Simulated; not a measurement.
# Dy2Cs2Se5Mg2, r2SCAN: a self-consistent calculation at fixed positions

Program: an electronic-structure code (development build), plane waves with its own PAW datasets. The cell is a crystal's, with a point defect. It was generated, and needn't be a real material.

## Input

Lengths are in Å, energies in eV and positions fractional. Keys for the starting density, mixing and convergence are left out.

```yaml
crystal:
  lattice:
    - [4.105172, -0.042734, -0.028868]
    - [2.134193, -7.689747, 0.037349]
    - [0.076292, 0.071662, -10.851283]
  atoms:
    - { symbol: Dy, position: [0.004469, 0.012123, 0.992866] }
    - { symbol: Dy, position: [0.050416, 0.982971, 0.504223] }
    - { symbol: Cs, position: [0.649414, 0.543693, 0.750521] }
    - { symbol: Cs, position: [0.273492, 0.49524, 0.253292] }
    - { symbol: Se, position: [0.622627, 0.751604, 0.429198] }
    - { symbol: Se, position: [0.549718, 0.754571, 0.068901] }
    - { symbol: Se, position: [0.459499, 0.252212, 0.572104] }
    - { symbol: Se, position: [0.039367, 0.871442, 0.737412] }
    - { symbol: Se, position: [0.966654, 0.111547, 0.227758] }
    - { symbol: Mg, position: [0.432352, 0.090836, 0.737751] }
    - { symbol: Mg, position: [0.553521, 0.95209, 0.247416] }
kpoints:
  mp_grid: { grid: [5, 3, 2], shift: [0.5, 0.0, 0.5] }
magnetization:
  spin_polarized: false
scf:
  occupations: { method: fermi_dirac }
  lower_state_search: standard
hamiltonian:
  pseudopotentials: { kind: paw }
  xc: r2scan
basis:
  ecutwfc: 500
```

## Result

- Free energy: -63857.7515 eV per cell, -5805.2501 eV per atom (its zero depends on the PAW datasets)
- Energy extrapolated to zero smearing: -63857.4182 eV per cell
- Valence electrons: 158
- k-points at the start of the run: 15
- Spin: not polarised

Electrons near each atom are the smooth valence density's integral over a sphere (radii in Å: Dy 1.40, Cs 1.40, Se 1.40, Mg 1.40). The spheres may overlap, only waves up to 11 Å⁻¹ are summed, and the values aren't ionic charges.

| Atom | Electrons |
|---|---|
| Dy 1 | 17.84 |
| Dy 2 | 17.87 |
| Cs 3 | 6.72 |
| Cs 4 | 6.71 |
| Se 5 | 15.20 |
| Se 6 | 15.15 |
| Se 7 | 15.21 |
| Se 8 | 15.24 |
| Se 9 | 15.32 |
| Mg 10 | 9.19 |
| Mg 11 | 9.31 |

Long-wave Fourier components of the smooth valence density, as its integral over the cell times exp(-iG·r), in electrons:

| h k l | d, Å | Re | Im |
|---|---|---|---|
| 0 0 1 | 10.850 | -13.7 | -4.97 |
| 0 1 0 | 7.667 | 60.6 | 16.4 |
| 0 1 -1 | 6.302 | -3.55 | 9.21 |
| 0 1 1 | 6.221 | 5.45 | 7.59 |
| 0 0 2 | 5.425 | 3.32 | -17.8 |
| 0 1 -2 | 4.457 | 20.1 | 14.2 |
| 0 1 2 | 4.400 | -4.10 | 3.50 |
| 1 1 0 | 3.986 | 21.5 | -10.9 |
| 1 0 0 | 3.944 | 2.00 | 2.55 |
| 0 2 0 | 3.833 | 10.4 | -2.26 |
| 1 1 1 | 3.754 | -10.7 | -7.66 |
| 1 1 -1 | 3.729 | 27.0 | -19.5 |
| 1 0 1 | 3.727 | 20.4 | 6.30 |
| 1 0 -1 | 3.686 | -0.51 | 0.61 |

This state isn't known to be the ground state.
